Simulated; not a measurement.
# O8Ta2In2, a composed functional: a self-consistent calculation at fixed positions

Program: an electronic-structure code (development build), plane waves with its own PAW datasets. The cell is a slab in vacuum. It was generated, and needn't be a real material.

## Input

Lengths are in Å, energies in eV and positions fractional. Keys for the starting density, mixing and convergence are left out.

```yaml
crystal:
  lattice:
    - [6.909995, 0.0, 0.0]
    - [-0.1831, 5.611661, 0.0]
    - [0.0, 0.0, 20.45163187]
  atoms:
    - { symbol: O, position: [0.292303, 0.106675, 0.53832559] }
    - { symbol: O, position: [0.688538, 0.121109, 0.48973846] }
    - { symbol: O, position: [0.938436, 0.873441, 0.58438524] }
    - { symbol: O, position: [0.02305, 0.894828, 0.44447441] }
    - { symbol: O, position: [0.009132, 0.395981, 0.42987787] }
    - { symbol: O, position: [0.4035, 0.404218, 0.41561476] }
    - { symbol: O, position: [0.665764, 0.59963, 0.50593878] }
    - { symbol: O, position: [0.271112, 0.588391, 0.52085809] }
    - { symbol: Ta, position: [0.210382, 0.659457, 0.42504835] }
    - { symbol: Ta, position: [0.489913, 0.304311, 0.51061758] }
    - { symbol: In, position: [0.971378, 0.180651, 0.51318336] }
    - { symbol: In, position: [0.722512, 0.83303, 0.41752559] }
kpoints:
  mp_grid: { grid: [3, 3, 1], shift: [0.5, 0.5, 0.0] }
magnetization:
  spin_polarized: false
scf:
  occupations: { method: fermi_dirac, width: 0.0901 }
  lower_state_search: "off"
hamiltonian:
  pseudopotentials: { kind: paw }
  xc: { exchange: r2scan, correlation: pbe }
efield:
  axis: 3
  dipole_correction: true
  amplitude: -0.055
basis:
  ecutwfc: 500
```

## Result

- Free energy: -35649.9155 eV per cell, -2970.8263 eV per atom (its zero depends on the PAW datasets)
- Energy extrapolated to zero smearing: -35649.7707 eV per cell
- Valence electrons: 100
- k-points at the start of the run: 5
- Spin: not polarised

Electrons near each atom are the smooth valence density's integral over a sphere (radii in Å: O 0.95, Ta 1.40, In 1.40). The spheres may overlap, only waves up to 11 Å⁻¹ are summed, and the values aren't ionic charges.

| Atom | Electrons |
|---|---|
| O 1 | 5.73 |
| O 2 | 5.92 |
| O 3 | 5.27 |
| O 4 | 5.79 |
| O 5 | 5.67 |
| O 6 | 5.70 |
| O 7 | 5.60 |
| O 8 | 5.59 |
| Ta 9 | 11.36 |
| Ta 10 | 11.92 |
| In 11 | 11.43 |
| In 12 | 11.31 |

Long-wave Fourier components of the smooth valence density, as its integral over the cell times exp(-iG·r), in electrons:

| h k l | d, Å | Re | Im |
|---|---|---|---|
| 0 0 1 | 20.452 | -92.9 | -12.6 |
| 0 0 2 | 10.226 | 73.9 | 20.9 |
| 1 0 0 | 6.906 | 5.65 | -1.27 |
| 0 0 3 | 6.817 | -48.6 | -22.3 |
| 1 0 1 | 6.543 | -4.83 | 1.54 |
| 1 0 -1 | 6.543 | -4.54 | 0.84 |
| 1 0 2 | 5.723 | 2.04 | -0.79 |
| 1 0 -2 | 5.723 | 2.01 | -0.93 |
| 0 1 0 | 5.612 | -0.66 | -1.51 |
| 0 1 1 | 5.412 | 6.11 | 8.19 |
| 0 1 -1 | 5.412 | -4.88 | -1.34 |
| 0 0 4 | 5.113 | 24.1 | 16.8 |
| 0 1 2 | 4.920 | -10.2 | -16.4 |
| 0 1 -2 | 4.920 | 9.22 | -0.34 |

This state isn't known to be the ground state.
